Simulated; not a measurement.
# Ca2Au4, PBE: a self-consistent calculation at fixed positions

Program: an electronic-structure code (development build), plane waves with its own PAW datasets. The cell matches entry 1510368 of the Crystallography Open Database, at 1.029 times its volume per atom.

## Input

Lengths are in Å, energies in eV and positions fractional. Keys for the starting density, mixing and convergence are left out.

```yaml
crystal:
  lattice:
    - [-2.321866, 3.576178, 4.065789]
    - [4.643732, 0.0, 0.0]
    - [2.321866, 3.576178, -4.065789]
  atoms:
    - { symbol: Ca, position: [0.8, 0.55, 0.7] }
    - { symbol: Ca, position: [0.2, 0.45, 0.3] }
    - { symbol: Au, position: [0.22, 0.17, 0.88] }
    - { symbol: Au, position: [0.62, 0.17, 0.28] }
    - { symbol: Au, position: [0.78, 0.83, 0.12] }
    - { symbol: Au, position: [0.38, 0.83, 0.72] }
kpoints:
  mp_grid: { grid: [4, 5, 4], shift: [0.5, 0.5, 0.5] }
magnetization:
  spin_polarized: false
scf:
  occupations: { method: fermi_dirac }
  lower_state_search: "off"
hamiltonian:
  pseudopotentials: { kind: paw }
  xc: pbe
basis:
  ecutwfc: 420
```

## Result

- Free energy: -56235.2151 eV per cell, -9372.5359 eV per atom (its zero depends on the PAW datasets)
- Energy extrapolated to zero smearing: -56235.1852 eV per cell
- Valence electrons: 96
- k-points at the start of the run: 26
- Spin: not polarised

Electrons near each atom are the smooth valence density's integral over a sphere (radii in Å: Ca 1.40, Au 1.40). The spheres may overlap, only waves up to 11 Å⁻¹ are summed, and the values aren't ionic charges.

| Atom | Electrons |
|---|---|
| Ca 1 | 8.39 |
| Ca 2 | 8.39 |
| Au 3 | 17.90 |
| Au 4 | 17.90 |
| Au 5 | 17.90 |
| Au 6 | 17.90 |

Long-wave Fourier components of the smooth valence density, as its integral over the cell times exp(-iG·r), in electrons:

| h k l | d, Å | Re | Im |
|---|---|---|---|
| 0 0 1 | 5.370 | 12.6 | 0.00 |
| 1 0 0 | 5.370 | -12.6 | 0.00 |
| 1 0 -1 | 4.066 | -19.8 | 0.00 |
| 0 1 0 | 4.032 | 14.7 | 0.00 |
| 1 -1 -1 | 4.032 | 14.7 | 0.00 |
| 1 0 1 | 3.576 | 30.7 | 0.00 |
| 0 1 -1 | 2.813 | 17.6 | 0.00 |
| 1 1 0 | 2.813 | -17.6 | 0.00 |
| 1 -1 -2 | 2.813 | 17.6 | 0.00 |
| 2 -1 -1 | 2.813 | -17.6 | 0.00 |
| 0 0 2 | 2.685 | -26.4 | 0.00 |
| 2 0 0 | 2.685 | -26.4 | 0.00 |
| 0 1 2 | 2.676 | 25.9 | 0.00 |
| 1 1 1 | 2.676 | 25.9 | 0.00 |

This state isn't known to be the ground state.
